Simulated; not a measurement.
# Re2B2, PBE +U: a self-consistent calculation at fixed positions

Program: an electronic-structure code (development build), plane waves with its own PAW datasets. The cell is a known structure type with other elements put in, at an estimated volume. It was generated, and needn't be a real material.

## Input

Lengths are in Å, energies in eV and positions fractional. Keys for the starting density, mixing and convergence are left out.

```yaml
crystal:
  lattice:
    - [0.0, 4.37655988, 4.37655988]
    - [2.18827994, 0.0, 2.18827994]
    - [2.18827994, 2.18827994, 0.0]
  atoms:
    - { symbol: Re, position: [0.0, 0.0, 0.0], spin: 2, spin_axis: [0.27414, 0.57415, -0.77149] }
    - { symbol: Re, position: [0.5, 0.0, 0.0], spin: 2, spin_axis: [-0.9464, -0.06225, -0.31695] }
    - { symbol: B, position: [0.25, 0.5, 0.5] }
    - { symbol: B, position: [0.75, 0.5, 0.5] }
kpoints:
  mp_grid: { grid: [4, 7, 7], shift: [0.0, 0.0, 0.0] }
magnetization:
  noncollinear: true
  spin_orbit: false
scf:
  occupations: { method: cold, width: 0.0582 }
hamiltonian:
  pseudopotentials: { kind: paw }
  xc: pbe
  hubbard:
    projectors: all-electron-ortho-atomic
    sites: [{ species: Re, l: d, u_eff: 3.15 }]
basis:
  ecutwfc: 420
```

## Result

- Free energy: -22039.5245 eV per cell, -5509.8811 eV per atom (its zero depends on the PAW datasets)
- Energy extrapolated to zero smearing: -22039.5244 eV per cell
- Valence electrons: 36
- k-points at the start of the run: 99
- Spin: spinor wavefunctions
- Total spin moment of the cell: about (0.0, 0.0, -0.1) μB

Electrons near each atom are the smooth valence density's integral over a sphere (radii in Å: Re 1.40, B 1.15). The spheres may overlap, only waves up to 11 Å⁻¹ are summed, and the values aren't ionic charges. The spin moments are the program's own, under a smooth weight round each atom that overlaps its neighbours', so an atom can show some of a neighbour's spin and they needn't add up to the total.

| Atom | Electrons | Spin moment (x, y, z), μB |
|---|---|---|
| Re 1 | 14.08 | -0.01, 0.01, -0.02 |
| Re 2 | 14.08 | -0.01, 0.01, -0.02 |
| B 3 | 3.47 | 0.00, 0.00, 0.00 |
| B 4 | 3.47 | 0.00, 0.00, 0.00 |

Eigenvalues of the Hubbard occupation matrices (spin and orbital together):

- Re 1 5d: 0.55 0.56 0.56 0.57 0.58 0.58 0.61 0.61 0.62 0.62
- Re 2 5d: 0.55 0.56 0.56 0.57 0.58 0.58 0.61 0.61 0.62 0.62

Long-wave Fourier components of the smooth valence density, as its integral over the cell times exp(-iG·r), in electrons:

| h k l | d, Å | Re | Im |
|---|---|---|---|
| 0 0 1 | 2.527 | 11.2 | 0.00 |
| 0 1 0 | 2.527 | 11.2 | 0.00 |
| 2 0 0 | 2.527 | 11.2 | 0.00 |
| 2 1 1 | 2.527 | 11.2 | 0.00 |
| 0 1 1 | 2.188 | 12.1 | 0.00 |
| 2 0 1 | 2.188 | 12.1 | 0.00 |
| 2 1 0 | 2.188 | 12.1 | 0.00 |
| 0 1 -1 | 1.547 | 5.17 | 0.00 |
| 2 0 -1 | 1.547 | 5.16 | 0.00 |
| 2 1 2 | 1.547 | 5.18 | 0.00 |
| 2 2 1 | 1.547 | 5.18 | 0.00 |
| 2 -1 0 | 1.547 | 5.16 | 0.00 |
| 4 1 1 | 1.547 | 5.15 | 0.00 |
| 0 1 2 | 1.320 | 3.03 | 0.00 |

This state isn't known to be the ground state.
